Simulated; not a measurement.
# I4F12, PBE: a self-consistent calculation at fixed positions

Program: an electronic-structure code (development build), plane waves with its own PAW datasets. The cell is a known structure type with other elements put in, at an estimated volume. It was generated, and needn't be a real material.

## Input

Lengths are in Å, energies in eV and positions fractional. Keys for the starting density, mixing and convergence are left out.

```yaml
crystal:
  lattice:
    - [9.775137, 0.0, 0.0]
    - [0.0, 6.749499, 0.0]
    - [0.0, 0.0, 5.00948]
  atoms:
    - { symbol: I, position: [0.1582, 0.25, 0.379] }
    - { symbol: I, position: [0.3418, 0.75, 0.879] }
    - { symbol: I, position: [0.6582, 0.25, 0.121] }
    - { symbol: I, position: [0.8418, 0.75, 0.621] }
    - { symbol: F, position: [0.0422, 0.25, 0.101] }
    - { symbol: F, position: [0.4578, 0.75, 0.601] }
    - { symbol: F, position: [0.5422, 0.25, 0.399] }
    - { symbol: F, position: [0.9578, 0.75, 0.899] }
    - { symbol: F, position: [0.1517, 0.5315, 0.3634] }
    - { symbol: F, position: [0.3483, 0.4685, 0.8634] }
    - { symbol: F, position: [0.6517, 0.9685, 0.1366] }
    - { symbol: F, position: [0.8483, 0.0315, 0.6366] }
    - { symbol: F, position: [0.8483, 0.4685, 0.6366] }
    - { symbol: F, position: [0.6517, 0.5315, 0.1366] }
    - { symbol: F, position: [0.3483, 0.0315, 0.8634] }
    - { symbol: F, position: [0.1517, 0.9685, 0.3634] }
kpoints:
  mp_grid: { grid: [2, 3, 4], shift: [0.5, 0.5, 0.0] }
magnetization:
  spin_polarized: false
scf:
  occupations: { method: fermi_dirac }
  lower_state_search: "off"
hamiltonian:
  pseudopotentials: { kind: paw }
  xc: pbe
basis:
  ecutwfc: 420
```

## Result

- Free energy: -39738.1740 eV per cell, -2483.6359 eV per atom (its zero depends on the PAW datasets)
- Energy extrapolated to zero smearing: -39738.1740 eV per cell
- Valence electrons: 152
- k-points at the start of the run: 6
- Spin: not polarised

Electrons near each atom are the smooth valence density's integral over a sphere (radii in Å: I 1.40, F 0.96). The spheres may overlap, only waves up to 11 Å⁻¹ are summed, and the values aren't ionic charges.

| Atom | Electrons |
|---|---|
| I 1 | 15.74 |
| I 2 | 15.74 |
| I 3 | 15.74 |
| I 4 | 15.74 |
| F 5 | 6.76 |
| F 6 | 6.76 |
| F 7 | 6.76 |
| F 8 | 6.76 |
| F 9 | 6.73 |
| F 10 | 6.73 |
| F 11 | 6.73 |
| F 12 | 6.73 |
| F 13 | 6.73 |
| F 14 | 6.73 |
| F 15 | 6.73 |
| F 16 | 6.73 |

Long-wave Fourier components of the smooth valence density, as its integral over the cell times exp(-iG·r), in electrons:

| h k l | d, Å | Re | Im |
|---|---|---|---|
| 2 0 0 | 4.888 | -16.4 | 0.00 |
| 1 0 1 | 4.458 | -20.0 | 0.00 |
| 1 0 -1 | 4.458 | -20.0 | 0.00 |
| 0 1 1 | 4.023 | -40.3 | 0.00 |
| 0 1 -1 | 4.023 | 40.3 | 0.00 |
| 2 1 0 | 3.959 | -46.7 | 0.00 |
| 2 -1 0 | 3.959 | 46.7 | 0.00 |
| 1 1 1 | 3.720 | 18.0 | 0.00 |
| 1 1 -1 | 3.720 | 18.0 | 0.00 |
| 1 -1 1 | 3.720 | -18.0 | 0.00 |
| 1 -1 -1 | 3.720 | -18.0 | 0.00 |
| 2 0 1 | 3.498 | -67.8 | 0.00 |
| 2 0 -1 | 3.498 | 67.8 | 0.00 |
| 0 2 0 | 3.375 | -24.1 | 0.00 |

This state isn't known to be the ground state.
